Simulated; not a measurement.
# O8Na6Sb2, PBE: a self-consistent calculation at fixed positions

Program: an electronic-structure code (development build), plane waves with its own PAW datasets. The cell is a slab in vacuum. It was generated, and needn't be a real material.

## Input

Lengths are in Å, energies in eV and positions fractional. Keys for the starting density, mixing and convergence are left out.

```yaml
crystal:
  lattice:
    - [5.549828, 0.0, 0.0]
    - [0.66724, -6.5977, 0.0]
    - [0.0, 0.0, 20.99164235]
  atoms:
    - { symbol: O, position: [0.169056, 0.293038, 0.59420123] }
    - { symbol: O, position: [0.886004, 0.325428, 0.47737434] }
    - { symbol: O, position: [0.388656, 0.634067, 0.47599843] }
    - { symbol: O, position: [0.663106, 0.59859, 0.59507694] }
    - { symbol: Na, position: [0.207772, 0.385352, 0.40615906] }
    - { symbol: Na, position: [0.709014, 0.59659, 0.40651862] }
    - { symbol: Sb, position: [0.025508, 0.103683, 0.53451663] }
    - { symbol: Sb, position: [0.537325, 0.824219, 0.53599838] }
    - { symbol: O, position: [0.72624, 0.04535, 0.58714698] }
    - { symbol: O, position: [0.342318, 0.075503, 0.48131213] }
    - { symbol: O, position: [0.851657, 0.875045, 0.4828903] }
    - { symbol: O, position: [0.201295, 0.852884, 0.58472065] }
    - { symbol: Na, position: [0.201185, 0.872176, 0.40678974] }
    - { symbol: Na, position: [0.702676, 0.118257, 0.40492306] }
    - { symbol: Na, position: [0.036886, 0.581494, 0.53524445] }
    - { symbol: Na, position: [0.531088, 0.337166, 0.5327855] }
kpoints:
  mp_grid: { grid: [3, 3, 1], shift: [0.0, 0.5, 0.0] }
magnetization:
  spin_polarized: false
scf:
  occupations: { method: fermi_dirac }
  lower_state_search: "off"
hamiltonian:
  pseudopotentials: { kind: paw }
  xc: pbe
efield:
  axis: 3
  dipole_correction: true
basis:
  ecutwfc: 420
```

## Result

- Free energy: -26422.8869 eV per cell, -1651.4304 eV per atom (its zero depends on the PAW datasets)
- Energy extrapolated to zero smearing: -26422.7131 eV per cell
- Valence electrons: 132
- k-points at the start of the run: 5
- Spin: not polarised

Electrons near each atom are the smooth valence density's integral over a sphere (radii in Å: O 0.95, Na 1.40, Sb 1.40). The spheres may overlap, only waves up to 11 Å⁻¹ are summed, and the values aren't ionic charges.

| Atom | Electrons |
|---|---|
| O 1 | 5.48 |
| O 2 | 5.67 |
| O 3 | 5.66 |
| O 4 | 5.46 |
| Na 5 | 8.29 |
| Na 6 | 8.34 |
| Sb 7 | 13.57 |
| Sb 8 | 13.38 |
| O 9 | 5.56 |
| O 10 | 5.67 |
| O 11 | 5.66 |
| O 12 | 5.55 |
| Na 13 | 8.41 |
| Na 14 | 8.34 |
| Na 15 | 8.54 |
| Na 16 | 8.54 |

Long-wave Fourier components of the smooth valence density, as its integral over the cell times exp(-iG·r), in electrons:

| h k l | d, Å | Re | Im |
|---|---|---|---|
| 0 0 1 | 20.992 | -120 | 0.49 |
| 0 0 2 | 10.496 | 87.1 | -2.89 |
| 0 0 3 | 6.997 | -45.9 | 7.60 |
| 0 1 0 | 6.598 | 8.80 | 1.69 |
| 0 1 1 | 6.294 | -9.36 | 1.00 |
| 0 1 -1 | 6.294 | -7.69 | -4.36 |
| 0 1 2 | 5.586 | 9.10 | -3.17 |
| 0 1 -2 | 5.586 | 6.26 | 6.35 |
| 1 0 0 | 5.522 | 1.13 | 0.61 |
| 1 0 1 | 5.340 | -1.31 | -0.14 |
| 1 0 -1 | 5.340 | -0.78 | -0.82 |
| 0 0 4 | 5.248 | 8.73 | -13.6 |
| 1 0 2 | 4.887 | 1.28 | -0.43 |
| 1 0 -2 | 4.887 | 0.31 | 0.79 |

This state isn't known to be the ground state.
